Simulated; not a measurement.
# Ir4Ge8Tb4, PBE: a self-consistent calculation at fixed positions

Program: an electronic-structure code (development build), plane waves with its own PAW datasets. The cell is strained, with displaced atoms. It was generated, and needn't be a real material.

## Input

Lengths are in Å, energies in eV and positions fractional. Keys for the starting density, mixing and convergence are left out.

```yaml
crystal:
  lattice:
    - [0.057249, 0.126233, 8.733355]
    - [4.617189, 0.071166, 0.02767]
    - [2.413167, 8.193554, -4.238649]
  atoms:
    - { symbol: Ir, position: [0.373997, 0.396945, 0.284392] }
    - { symbol: Ir, position: [0.111507, 0.61871, 0.695993] }
    - { symbol: Ir, position: [0.633379, 0.627873, 0.719979] }
    - { symbol: Ir, position: [0.881895, 0.422681, 0.278552] }
    - { symbol: Ge, position: [0.627259, 0.22351, 0.559636] }
    - { symbol: Ge, position: [0.060676, 0.785027, 0.380904] }
    - { symbol: Ge, position: [0.35185, 0.79569, 0.416454] }
    - { symbol: Ge, position: [0.936516, 0.186137, 0.554302] }
    - { symbol: Ge, position: [0.563171, 0.445119, 0.158543] }
    - { symbol: Ge, position: [0.458265, 0.586982, 0.879071] }
    - { symbol: Tb, position: [0.248563, 0.102188, 0.020626] }
    - { symbol: Tb, position: [0.769133, 0.958374, 0.015617] }
    - { symbol: Ge, position: [0.049002, 0.415543, 0.149536] }
    - { symbol: Ge, position: [0.961672, 0.535775, 0.859585] }
    - { symbol: Tb, position: [0.693597, 0.889732, 0.365197] }
    - { symbol: Tb, position: [0.286129, 0.163818, 0.593136] }
kpoints:
  mp_grid: { grid: [3, 4, 3], shift: [0.5, 0.0, 0.5] }
magnetization:
  spin_polarized: false
scf:
  occupations: { method: fermi_dirac }
  lower_state_search: "off"
hamiltonian:
  pseudopotentials: { kind: paw }
  xc: pbe
basis:
  ecutwfc: 420
```

## Result

- Free energy: -121863.5769 eV per cell, -7616.4736 eV per atom (its zero depends on the PAW datasets)
- Energy extrapolated to zero smearing: -121861.9070 eV per cell
- Valence electrons: 256
- k-points at the start of the run: 19
- Spin: not polarised

Electrons near each atom are the smooth valence density's integral over a sphere (radii in Å: Ir 1.40, Ge 1.40, Tb 1.40). The spheres may overlap, only waves up to 11 Å⁻¹ are summed, and the values aren't ionic charges.

| Atom | Electrons |
|---|---|
| Ir 1 | 16.11 |
| Ir 2 | 15.90 |
| Ir 3 | 15.84 |
| Ir 4 | 16.33 |
| Ge 5 | 12.95 |
| Ge 6 | 13.16 |
| Ge 7 | 13.07 |
| Ge 8 | 13.08 |
| Ge 9 | 13.38 |
| Ge 10 | 13.03 |
| Tb 11 | 16.86 |
| Tb 12 | 16.83 |
| Ge 13 | 13.31 |
| Ge 14 | 13.14 |
| Tb 15 | 16.99 |
| Tb 16 | 16.90 |

Long-wave Fourier components of the smooth valence density, as its integral over the cell times exp(-iG·r), in electrons:

| h k l | d, Å | Re | Im |
|---|---|---|---|
| 0 0 1 | 8.216 | -18.7 | -16.7 |
| 1 0 0 | 7.801 | 2.08 | 0.16 |
| 1 0 -1 | 7.622 | -3.39 | 3.91 |
| 1 0 1 | 4.699 | 6.68 | 3.45 |
| 1 0 -2 | 4.582 | 6.01 | -3.01 |
| 0 1 1 | 4.480 | -27.4 | -2.52 |
| 0 1 0 | 4.407 | -26.1 | -4.73 |
| 2 0 -1 | 4.365 | -19.4 | 1.09 |
| 0 0 2 | 4.108 | -0.07 | -0.79 |
| 1 1 0 | 4.100 | -13.6 | 0.99 |
| 1 -1 -1 | 4.060 | 15.4 | 4.70 |
| 2 0 0 | 3.900 | -0.36 | -3.46 |
| 2 0 -2 | 3.811 | 0.49 | 1.11 |
| 1 1 1 | 3.730 | -4.22 | -5.98 |

This state isn't known to be the ground state.
